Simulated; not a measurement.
# Yb2V4Ni4, PBE: a self-consistent calculation at fixed positions

Program: an electronic-structure code (development build), plane waves with its own PAW datasets. The cell is a known structure type with other elements put in, at an estimated volume. It was generated, and needn't be a real material.

## Input

Lengths are in Å, energies in eV and positions fractional. Keys for the starting density, mixing and convergence are left out.

```yaml
crystal:
  lattice:
    - [3.96551036, 3.96551036, 0.0]
    - [5.94826554, 1.98275518, -4.6286347]
    - [1.98275518, 5.94826554, -4.6286347]
  atoms:
    - { symbol: Yb, position: [0.0, 0.0, 0.0], spin: 1.0 }
    - { symbol: Yb, position: [0.5, 0.5, 0.5], spin: 1.0 }
    - { symbol: V, position: [0.25, 0.125, 0.125], spin: 2.0 }
    - { symbol: V, position: [0.75, 0.625, 0.625], spin: 2.0 }
    - { symbol: V, position: [0.25, 0.375, 0.375], spin: 2.0 }
    - { symbol: V, position: [0.75, 0.875, 0.875], spin: 2.0 }
    - { symbol: Ni, position: [0.25, 0.0, 0.5], spin: 2.0 }
    - { symbol: Ni, position: [0.75, 0.5, 0.0], spin: 2.0 }
    - { symbol: Ni, position: [0.25, 0.5, 0.0], spin: 2.0 }
    - { symbol: Ni, position: [0.75, 0.0, 0.5], spin: 2.0 }
kpoints:
  mp_grid: { grid: [5, 4, 4], shift: [0.0, 0.5, 0.5] }
magnetization:
  spin_polarized: true
scf:
  occupations: { method: gaussian, width: 0.0116 }
hamiltonian:
  pseudopotentials: { kind: paw }
  xc: pbe
basis:
  ecutwfc: 420
```

## Result

- Free energy: -62595.7079 eV per cell, -6259.5708 eV per atom (its zero depends on the PAW datasets)
- Energy extrapolated to zero smearing: -62595.7075 eV per cell
- Valence electrons: 172
- k-points at the start of the run: 26
- Spin: collinear, with every site's spin moment under 0.01 μB

Electrons near each atom are the smooth valence density's integral over a sphere (radii in Å: Yb 1.40, V 1.40, Ni 1.38). The spheres may overlap, only waves up to 11 Å⁻¹ are summed, and the values aren't ionic charges.

| Atom | Electrons |
|---|---|
| Yb 1 | 22.21 |
| Yb 2 | 22.21 |
| V 3 | 12.67 |
| V 4 | 12.67 |
| V 5 | 12.67 |
| V 6 | 12.67 |
| Ni 7 | 18.09 |
| Ni 8 | 18.09 |
| Ni 9 | 18.09 |
| Ni 10 | 18.09 |

Long-wave Fourier components of the smooth valence density, as its integral over the cell times exp(-iG·r), in electrons:

| h k l | d, Å | Re | Im |
|---|---|---|---|
| 0 1 1 | 4.629 | -23.3 | 0.00 |
| 1 2 1 | 3.645 | 9.57 | 0.00 |
| 1 1 0 | 3.645 | 9.57 | 0.00 |
| 1 1 2 | 3.645 | 9.57 | 0.00 |
| 1 0 1 | 3.645 | 9.57 | 0.00 |
| 0 1 -1 | 2.804 | 10.6 | 0.00 |
| 2 2 2 | 2.804 | 10.7 | 0.00 |
| 1 2 3 | 2.435 | 48.1 | 0.00 |
| 1 0 -1 | 2.435 | 48.1 | 0.00 |
| 1 3 2 | 2.435 | 48.1 | 0.00 |
| 1 -1 0 | 2.435 | 48.1 | 0.00 |
| 0 0 2 | 2.398 | 75.8 | 0.00 |
| 0 2 0 | 2.398 | 75.8 | 0.00 |
| 2 1 1 | 2.398 | 75.8 | 0.00 |

This state isn't known to be the ground state.
